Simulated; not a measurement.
# Se8P4Ce4, PBE: a self-consistent calculation at fixed positions

Program: an electronic-structure code (development build), plane waves with its own PAW datasets. The cell is a known structure type with other elements put in, then strained and with its atoms displaced. It was generated, and needn't be a real material.

## Input

Lengths are in Å, energies in eV and positions fractional. Keys for the starting density, mixing and convergence are left out.

```yaml
crystal:
  lattice:
    - [6.927148, 0.118069, 0.029366]
    - [0.131479, 7.659401, 0.024585]
    - [-0.913351, 0.007102, 7.27412]
  atoms:
    - { symbol: Se, position: [0.577948, 0.263349, 0.001018] }
    - { symbol: Se, position: [0.387454, 0.774987, 0.486815] }
    - { symbol: Se, position: [0.423571, 0.775019, 0.965307] }
    - { symbol: Se, position: [0.618947, 0.214803, 0.534852] }
    - { symbol: Se, position: [0.093254, 0.386384, 0.288388] }
    - { symbol: Se, position: [0.900077, 0.87513, 0.241578] }
    - { symbol: Se, position: [0.891811, 0.599562, 0.729441] }
    - { symbol: Se, position: [0.119569, 0.111182, 0.739232] }
    - { symbol: P, position: [0.09935, 0.662905, 0.083777] }
    - { symbol: P, position: [0.919567, 0.177067, 0.461271] }
    - { symbol: P, position: [0.956245, 0.364557, 0.980287] }
    - { symbol: P, position: [0.071209, 0.886469, 0.518034] }
    - { symbol: Ce, position: [0.272678, 0.054522, 0.189583] }
    - { symbol: Ce, position: [0.701759, 0.550185, 0.342019] }
    - { symbol: Ce, position: [0.694165, 0.943313, 0.833721] }
    - { symbol: Ce, position: [0.324668, 0.431168, 0.730669] }
kpoints:
  mp_grid: { grid: [3, 3, 3], shift: [0.0, 0.5, 0.5] }
magnetization:
  spin_polarized: false
scf:
  occupations: { method: fermi_dirac }
  lower_state_search: "off"
hamiltonian:
  pseudopotentials: { kind: paw }
  xc: pbe
basis:
  ecutwfc: 420
```

## Result

- Free energy: -73087.2879 eV per cell, -4567.9555 eV per atom (its zero depends on the PAW datasets)
- Energy extrapolated to zero smearing: -73086.7620 eV per cell
- Valence electrons: 196
- k-points at the start of the run: 14
- Spin: not polarised

Electrons near each atom are the smooth valence density's integral over a sphere (radii in Å: Se 1.40, P 1.39, Ce 1.40). The spheres may overlap, only waves up to 11 Å⁻¹ are summed, and the values aren't ionic charges.

| Atom | Electrons |
|---|---|
| Se 1 | 15.11 |
| Se 2 | 15.11 |
| Se 3 | 15.17 |
| Se 4 | 15.20 |
| Se 5 | 15.19 |
| Se 6 | 15.25 |
| Se 7 | 15.02 |
| Se 8 | 15.17 |
| P 9 | 4.32 |
| P 10 | 4.74 |
| P 11 | 4.38 |
| P 12 | 4.76 |
| Ce 13 | 9.30 |
| Ce 14 | 9.30 |
| Ce 15 | 9.38 |
| Ce 16 | 9.32 |

Long-wave Fourier components of the smooth valence density, as its integral over the cell times exp(-iG·r), in electrons:

| h k l | d, Å | Re | Im |
|---|---|---|---|
| 0 1 0 | 7.656 | 5.57 | -1.58 |
| 0 0 1 | 7.278 | -3.93 | 4.28 |
| 1 0 0 | 6.874 | 0.82 | -0.68 |
| 1 0 -1 | 5.328 | -7.62 | 8.31 |
| 0 1 1 | 5.291 | 7.85 | 1.31 |
| 0 1 -1 | 5.259 | -0.53 | 1.63 |
| 1 1 0 | 5.205 | -1.75 | -5.78 |
| 1 -1 0 | 5.029 | -7.62 | -4.05 |
| 1 0 1 | 4.721 | -9.12 | -11.1 |
| 1 1 -1 | 4.420 | -8.93 | 5.82 |
| 1 -1 -1 | 4.328 | -1.17 | 0.69 |
| 1 1 1 | 4.070 | -4.34 | 4.67 |
| 1 -1 1 | 3.970 | 3.27 | -1.46 |
| 0 2 0 | 3.828 | -23.3 | 7.15 |

This state isn't known to be the ground state.
